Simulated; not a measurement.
# Sn2Ti2Pt2, a composed functional: a self-consistent calculation at fixed positions

Program: an electronic-structure code (development build), plane waves with its own PAW datasets. The cell is strained, with displaced atoms. It was generated, and needn't be a real material.

## Input

Lengths are in Å, energies in eV and positions fractional. Keys for the starting density, mixing and convergence are left out.

```yaml
crystal:
  lattice:
    - [-3.109657, 0.018004, 3.081564]
    - [3.09112, 0.00308, 3.063027]
    - [-0.014924, 6.152986, 0.021084]
  atoms:
    - { symbol: Sn, position: [0.014609, 0.000592, 0.501149] }
    - { symbol: Sn, position: [0.512918, 0.489583, 0.903726] }
    - { symbol: Ti, position: [0.991592, 0.974788, 0.991627] }
    - { symbol: Ti, position: [0.471357, 0.504701, 0.50027] }
    - { symbol: Pt, position: [0.911462, 0.45892, 0.238744] }
    - { symbol: Pt, position: [0.493605, 0.070749, 0.745954] }
kpoints:
  mp_grid: { grid: [4, 4, 3], shift: [0.0, 0.0, 0.5] }
magnetization:
  spin_polarized: false
scf:
  occupations: { method: fermi_dirac }
  lower_state_search: "off"
hamiltonian:
  pseudopotentials: { kind: paw }
  xc:
    exchange: { pbe: { weight: 1.0, kappa: 0.592, mu: 0.2057 } }
    correlation: lyp
basis:
  ecutwfc: 420
```

## Result

- Free energy: -41952.1016 eV per cell, -6992.0169 eV per atom (its zero depends on the PAW datasets)
- Energy extrapolated to zero smearing: -41952.0816 eV per cell
- Valence electrons: 88
- k-points at the start of the run: 26
- Spin: not polarised

Electrons near each atom are the smooth valence density's integral over a sphere (radii in Å: Sn 1.40, Ti 1.40, Pt 1.40). The spheres may overlap, only waves up to 11 Å⁻¹ are summed, and the values aren't ionic charges.

| Atom | Electrons |
|---|---|
| Sn 1 | 12.54 |
| Sn 2 | 13.22 |
| Ti 3 | 10.86 |
| Ti 4 | 11.15 |
| Pt 5 | 17.17 |
| Pt 6 | 17.86 |

Long-wave Fourier components of the smooth valence density, as the integral over the cell of the density times exp(-iG·r), in electrons:

| h k l | d, Å | Re | Im |
|---|---|---|---|
| 0 0 1 | 6.153 | -1.42 | 7.47 |
| 1 0 0 | 4.378 | -2.03 | 5.63 |
| 0 1 0 | 4.351 | -1.02 | -8.68 |
| 1 0 1 | 3.581 | 7.13 | -24.1 |
| 0 1 1 | 3.555 | 0.73 | 19.0 |
| 1 0 -1 | 3.553 | -6.25 | 31.7 |
| 0 1 -1 | 3.550 | -4.27 | -18.0 |
| 1 -1 0 | 3.100 | 10.8 | -9.74 |
| 0 0 2 | 3.076 | 3.98 | 6.27 |
| 1 1 0 | 3.072 | 13.4 | -1.89 |
| 1 -1 1 | 2.774 | 0.68 | 3.04 |
| 1 -1 -1 | 2.763 | -4.23 | -7.82 |
| 1 1 1 | 2.756 | -12.9 | 2.80 |
| 1 1 -1 | 2.741 | 9.44 | -1.97 |

This state isn't known to be the ground state.
